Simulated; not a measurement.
# ReO6Ba2Ca, r2SCAN: a self-consistent calculation at fixed positions

Program: an electronic-structure code (development build), plane waves with its own PAW datasets. The cell is strained, with displaced atoms. It was generated, and needn't be a real material.

## Input

Lengths are in Å, energies in eV and positions fractional. Keys for the starting density, mixing and convergence are left out.

```yaml
crystal:
  lattice:
    - [0.06904, 4.187799, 4.160261]
    - [4.296355, 0.025883, 4.203418]
    - [4.341761, 4.276362, -0.019523]
  atoms:
    - { symbol: Re, position: [0.02764, 0.989756, 0.983268] }
    - { symbol: O, position: [0.795031, 0.206447, 0.232611] }
    - { symbol: O, position: [0.26339, 0.7607, 0.206486] }
    - { symbol: O, position: [0.250077, 0.769046, 0.755809] }
    - { symbol: O, position: [0.774044, 0.213385, 0.767263] }
    - { symbol: O, position: [0.198761, 0.248904, 0.788012] }
    - { symbol: O, position: [0.74158, 0.776892, 0.225345] }
    - { symbol: Ba, position: [0.247209, 0.218694, 0.27235] }
    - { symbol: Ba, position: [0.751261, 0.752344, 0.758264] }
    - { symbol: Ca, position: [0.494376, 0.501082, 0.487708] }
kpoints:
  mp_grid: { grid: [4, 4, 4], shift: [0.0, 0.5, 0.0] }
magnetization:
  spin_polarized: false
scf:
  occupations: { method: fermi_dirac }
  lower_state_search: "off"
hamiltonian:
  pseudopotentials: { kind: paw }
  xc: r2scan
basis:
  ecutwfc: 500
```

## Result

- Free energy: -28054.2221 eV per cell, -2805.4222 eV per atom (its zero depends on the PAW datasets)
- Energy extrapolated to zero smearing: -28054.1409 eV per cell
- Valence electrons: 81
- k-points at the start of the run: 32
- Spin: not polarised

Electrons near each atom are the smooth valence density's integral over a sphere (radii in Å: Re 1.40, O 0.95, Ba 1.40, Ca 1.40). The spheres may overlap, only waves up to 11 Å⁻¹ are summed, and the values aren't ionic charges.

| Atom | Electrons |
|---|---|
| Re 1 | 14.40 |
| O 2 | 5.70 |
| O 3 | 5.75 |
| O 4 | 5.73 |
| O 5 | 5.70 |
| O 6 | 5.79 |
| O 7 | 5.67 |
| Ba 8 | 7.34 |
| Ba 9 | 7.34 |
| Ca 10 | 8.79 |

Long-wave Fourier components of the smooth valence density, as the integral over the cell of the density times exp(-iG·r), in electrons:

| h k l | d, Å | Re | Im |
|---|---|---|---|
| 0 0 1 | 4.944 | 8.16 | 0.66 |
| 1 1 1 | 4.913 | 5.31 | -0.76 |
| 0 1 0 | 4.875 | 9.72 | 1.13 |
| 1 0 0 | 4.809 | 6.95 | -2.01 |
| 0 1 1 | 4.283 | 17.3 | 1.62 |
| 1 0 1 | 4.218 | 17.2 | 1.88 |
| 1 1 0 | 4.191 | 17.5 | -4.16 |
| 1 1 2 | 3.047 | 11.9 | 0.17 |
| 1 2 1 | 3.005 | 11.7 | 2.54 |
| 0 1 -1 | 2.995 | 11.9 | 1.18 |
| 1 0 -1 | 2.987 | 11.6 | -3.91 |
| 1 -1 0 | 2.966 | 11.6 | 3.83 |
| 2 1 1 | 2.951 | 11.2 | -3.69 |
| 1 2 2 | 2.594 | -0.46 | 0.23 |

This state isn't known to be the ground state.
